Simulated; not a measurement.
# Tl6I2P2, PBE: a self-consistent calculation at fixed positions

Program: an electronic-structure code (development build), plane waves with its own PAW datasets. The cell is a known structure type with other elements put in, at an estimated volume. It was generated, and needn't be a real material.

## Input

Lengths are in Å, energies in eV and positions fractional. Keys for the starting density, mixing and convergence are left out.

```yaml
crystal:
  lattice:
    - [3.703716, 6.415024, 0.0]
    - [-3.703716, 6.415024, 0.0]
    - [0.0, 0.0, 6.591923]
  atoms:
    - { symbol: Tl, position: [0.16078, 0.16078, 0.25] }
    - { symbol: Tl, position: [0.83922, 0.32156, 0.75] }
    - { symbol: Tl, position: [0.67844, 0.16078, 0.25] }
    - { symbol: Tl, position: [0.83922, 0.83922, 0.75] }
    - { symbol: Tl, position: [0.16078, 0.67844, 0.25] }
    - { symbol: Tl, position: [0.32156, 0.83922, 0.75] }
    - { symbol: I, position: [0.66667, 0.66666, 0.25] }
    - { symbol: I, position: [0.33333, 0.33334, 0.75] }
    - { symbol: P, position: [0.0, 0.0, 0.0] }
    - { symbol: P, position: [0.0, 0.0, 0.5] }
kpoints:
  mp_grid: { grid: [3, 3, 3], shift: [0.0, 0.0, 0.0] }
magnetization:
  spin_polarized: false
scf:
  occupations: { method: fermi_dirac }
  lower_state_search: "off"
hamiltonian:
  pseudopotentials: { kind: paw }
  xc: pbe
basis:
  ecutwfc: 420
```

## Result

- Free energy: -85201.5008 eV per cell, -8520.1501 eV per atom (its zero depends on the PAW datasets)
- Energy extrapolated to zero smearing: -85201.4183 eV per cell
- Valence electrons: 122
- k-points at the start of the run: 6
- Spin: not polarised

Electrons near each atom are the smooth valence density's integral over a sphere (radii in Å: Tl 1.40, I 1.40, P 1.39). The spheres may overlap, only waves up to 11 Å⁻¹ are summed, and the values aren't ionic charges.

| Atom | Electrons |
|---|---|
| Tl 1 | 11.28 |
| Tl 2 | 11.28 |
| Tl 3 | 11.28 |
| Tl 4 | 11.28 |
| Tl 5 | 11.28 |
| Tl 6 | 11.28 |
| I 7 | 15.04 |
| I 8 | 15.04 |
| P 9 | 4.66 |
| P 10 | 4.66 |

Long-wave Fourier components of the smooth valence density, as its integral over the cell times exp(-iG·r), in electrons:

| h k l | d, Å | Re | Im |
|---|---|---|---|
| 1 1 0 | 6.415 | 6.88 | 0.00 |
| 0 1 0 | 6.415 | 6.88 | 0.00 |
| 1 0 0 | 6.415 | 6.88 | 0.00 |
| 0 1 1 | 4.597 | 7.76 | 0.00 |
| 0 1 -1 | 4.597 | -7.76 | 0.00 |
| 1 0 1 | 4.597 | 7.76 | 0.00 |
| 1 0 -1 | 4.597 | -7.76 | 0.00 |
| 1 1 1 | 4.597 | -7.76 | 0.00 |
| 1 1 -1 | 4.597 | 7.76 | 0.00 |
| 1 2 0 | 3.704 | 12.6 | 0.00 |
| 1 -1 0 | 3.704 | 12.6 | 0.00 |
| 2 1 0 | 3.704 | 12.6 | 0.00 |
| 0 0 2 | 3.296 | -62.9 | 0.00 |
| 2 2 0 | 3.208 | -28.6 | 0.00 |

This state isn't known to be the ground state.
